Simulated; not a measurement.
# AgSb, PBE: a self-consistent calculation at fixed positions

Program: an electronic-structure code (development build), plane waves with its own PAW datasets. The cell is a known structure type with other elements put in, at an estimated volume. It was generated, and needn't be a real material.

## Input

Lengths are in Å, energies in eV and positions fractional. Keys for the starting density, mixing and convergence are left out.

```yaml
crystal:
  lattice:
    - [0.0, 2.979646, 2.979646]
    - [2.979646, 0.0, 2.979646]
    - [2.979646, 2.979646, 0.0]
  atoms:
    - { symbol: Ag, position: [0.0, 0.0, 0.0] }
    - { symbol: Sb, position: [0.5, 0.5, 0.5] }
kpoints:
  mp_grid: { grid: [5, 5, 5], shift: [0.0, 0.0, 0.0] }
magnetization:
  spin_polarized: false
scf:
  occupations: { method: fermi_dirac }
  lower_state_search: "off"
hamiltonian:
  pseudopotentials: { kind: paw }
  xc: pbe
basis:
  ecutwfc: 420
```

## Result

- Free energy: -14074.6362 eV per cell, -7037.3181 eV per atom (its zero depends on the PAW datasets)
- Energy extrapolated to zero smearing: -14074.6194 eV per cell
- Valence electrons: 34
- k-points at the start of the run: 10
- Spin: not polarised

Electrons near each atom are the smooth valence density's integral over a sphere (radii in Å: Ag 1.40, Sb 1.40). The spheres may overlap, only waves up to 11 Å⁻¹ are summed, and the values aren't ionic charges.

| Atom | Electrons |
|---|---|
| Ag 1 | 17.98 |
| Sb 2 | 12.93 |

Long-wave Fourier components of the smooth valence density, as its integral over the cell times exp(-iG·r), in electrons:

| h k l | d, Å | Re | Im |
|---|---|---|---|
| 0 1 0 | 3.441 | 3.99 | 0.00 |
| 1 0 0 | 3.441 | 3.99 | 0.00 |
| 1 1 1 | 3.441 | 3.99 | 0.00 |
| 0 0 1 | 3.441 | 3.99 | 0.00 |
| 0 1 1 | 2.980 | 21.3 | 0.00 |
| 1 0 1 | 2.980 | 21.3 | 0.00 |
| 1 1 0 | 2.980 | 21.3 | 0.00 |
| 0 1 -1 | 2.107 | 15.2 | 0.00 |
| 1 0 -1 | 2.107 | 15.2 | 0.00 |
| 1 1 2 | 2.107 | 15.2 | 0.00 |
| 1 2 1 | 2.107 | 15.2 | 0.00 |
| 1 -1 0 | 2.107 | 15.2 | 0.00 |
| 2 1 1 | 2.107 | 15.2 | 0.00 |
| 0 1 2 | 1.797 | 2.00 | 0.00 |

This state isn't known to be the ground state.
